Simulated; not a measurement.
# Rb2OsBr6, a composed functional: a self-consistent calculation at fixed positions

Program: an electronic-structure code (development build), plane waves with its own PAW datasets. The cell is a known structure type with other elements put in, at an estimated volume. It was generated, and needn't be a real material.

## Input

Lengths are in Å, energies in eV and positions fractional. Keys for the starting density, mixing and convergence are left out.

```yaml
crystal:
  lattice:
    - [0.0, 5.162052, 5.162052]
    - [5.162052, 0.0, 5.162052]
    - [5.162052, 5.162052, 0.0]
  atoms:
    - { symbol: Rb, position: [0.25, 0.25, 0.25] }
    - { symbol: Rb, position: [0.75, 0.75, 0.75] }
    - { symbol: Os, position: [0.0, 0.0, 0.0] }
    - { symbol: Br, position: [0.757, 0.243, 0.243] }
    - { symbol: Br, position: [0.243, 0.757, 0.243] }
    - { symbol: Br, position: [0.243, 0.757, 0.757] }
    - { symbol: Br, position: [0.757, 0.243, 0.757] }
    - { symbol: Br, position: [0.243, 0.243, 0.757] }
    - { symbol: Br, position: [0.757, 0.757, 0.243] }
kpoints:
  mp_grid: { grid: [3, 3, 3], shift: [0.0, 0.0, 0.0] }
magnetization:
  spin_polarized: false
scf:
  occupations: { method: fermi_dirac }
  lower_state_search: "off"
hamiltonian:
  pseudopotentials: { kind: paw }
  xc: { exchange: r2scan, correlation: pbe }
basis:
  ecutwfc: 500
```

## Result

- Free energy: -34715.2675 eV per cell, -3857.2519 eV per atom (its zero depends on the PAW datasets)
- Energy extrapolated to zero smearing: -34715.1309 eV per cell
- Valence electrons: 76
- k-points at the start of the run: 4
- Spin: not polarised

Electrons near each atom are the smooth valence density's integral over a sphere (radii in Å: Rb 1.40, Os 1.40, Br 1.40). The spheres may overlap, only waves up to 11 Å⁻¹ are summed, and the values aren't ionic charges.

| Atom | Electrons |
|---|---|
| Rb 1 | 7.46 |
| Rb 2 | 7.46 |
| Os 3 | 14.65 |
| Br 4 | 6.15 |
| Br 5 | 6.15 |
| Br 6 | 6.15 |
| Br 7 | 6.15 |
| Br 8 | 6.15 |
| Br 9 | 6.15 |

Long-wave Fourier components of the smooth valence density, as its integral over the cell times exp(-iG·r), in electrons:

| h k l | d, Å | Re | Im |
|---|---|---|---|
| 0 0 1 | 5.961 | 15.0 | 0.00 |
| 0 1 0 | 5.961 | 15.0 | 0.00 |
| 1 0 0 | 5.961 | 15.0 | 0.00 |
| 1 1 1 | 5.961 | 15.0 | 0.00 |
| 0 1 1 | 5.162 | 10.1 | 0.00 |
| 1 0 1 | 5.162 | 10.1 | 0.00 |
| 1 1 0 | 5.162 | 10.1 | 0.00 |
| 1 2 1 | 3.650 | 13.1 | 0.00 |
| 2 1 1 | 3.650 | 13.1 | 0.00 |
| 0 1 -1 | 3.650 | 13.1 | 0.00 |
| 1 0 -1 | 3.650 | 13.1 | 0.00 |
| 1 1 2 | 3.650 | 13.1 | 0.00 |
| 1 -1 0 | 3.650 | 13.1 | 0.00 |
| 0 1 2 | 3.113 | 9.06 | 0.00 |

This state isn't known to be the ground state.
